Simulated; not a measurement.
# S6Sn4, r2SCAN: a self-consistent calculation at fixed positions

Program: an electronic-structure code (development build), plane waves with its own PAW datasets. The cell is a slab in vacuum. It was generated, and needn't be a real material.

## Input

Lengths are in Å, energies in eV and positions fractional. Keys for the starting density, mixing and convergence are left out.

```yaml
crystal:
  lattice:
    - [7.08352, 0.0, 0.0]
    - [3.376087, 6.720242, 0.0]
    - [0.0, 0.0, 21.75900299]
  atoms:
    - { symbol: S, position: [0.902421, 0.22942, 0.6093571] }
    - { symbol: S, position: [0.020873, 0.677707, 0.56285173] }
    - { symbol: S, position: [0.986899, 0.060698, 0.43564125] }
    - { symbol: S, position: [0.099588, 0.530225, 0.3906429] }
    - { symbol: S, position: [0.429605, 0.154572, 0.52422493] }
    - { symbol: S, position: [0.549586, 0.608953, 0.4789912] }
    - { symbol: Sn, position: [0.847667, 0.007542, 0.52182718] }
    - { symbol: Sn, position: [0.755332, 0.549319, 0.57884422] }
    - { symbol: Sn, position: [0.378619, 0.935937, 0.43838498] }
    - { symbol: Sn, position: [0.296778, 0.472994, 0.48604057] }
kpoints:
  mp_grid: { grid: [3, 3, 1], shift: [0.5, 0.0, 0.0] }
magnetization:
  spin_polarized: false
scf:
  occupations: { method: fermi_dirac, width: 0.119 }
  lower_state_search: "off"
hamiltonian:
  pseudopotentials: { kind: paw }
  xc: r2scan
efield:
  axis: 3
  dipole_correction: true
basis:
  ecutwfc: 500
```

## Result

- Free energy: -29589.5023 eV per cell, -2958.9502 eV per atom (its zero depends on the PAW datasets)
- Energy extrapolated to zero smearing: -29589.4622 eV per cell
- Valence electrons: 92
- k-points at the start of the run: 5
- Spin: not polarised

Electrons near each atom are the smooth valence density's integral over a sphere (radii in Å: S 1.32, Sn 1.40). The spheres may overlap, only waves up to 11 Å⁻¹ are summed, and the values aren't ionic charges.

| Atom | Electrons |
|---|---|
| S 1 | 5.33 |
| S 2 | 5.43 |
| S 3 | 5.39 |
| S 4 | 5.11 |
| S 5 | 5.39 |
| S 6 | 5.46 |
| Sn 7 | 12.30 |
| Sn 8 | 12.37 |
| Sn 9 | 12.21 |
| Sn 10 | 12.37 |

Long-wave Fourier components of the smooth valence density, as its integral over the cell times exp(-iG·r), in electrons:

| h k l | d, Å | Re | Im |
|---|---|---|---|
| 0 0 1 | 21.759 | -84.0 | 2.03 |
| 0 0 2 | 10.880 | 63.1 | -3.13 |
| 0 0 3 | 7.253 | -37.2 | 2.80 |
| 0 1 0 | 6.720 | -3.31 | 3.38 |
| 0 1 1 | 6.421 | 4.26 | -8.33 |
| 0 1 -1 | 6.421 | -0.30 | 1.66 |
| 1 0 0 | 6.330 | 4.16 | 1.09 |
| 1 1 0 | 6.202 | 1.57 | 0.52 |
| 1 0 1 | 6.078 | -15.9 | 4.16 |
| 1 0 -1 | 6.078 | 11.7 | -4.70 |
| 1 1 1 | 5.965 | 0.35 | -0.64 |
| 1 1 -1 | 5.965 | -4.48 | -3.86 |
| 0 1 2 | 5.717 | -2.01 | 12.0 |
| 0 1 -2 | 5.717 | 4.41 | -6.16 |

This state isn't known to be the ground state.
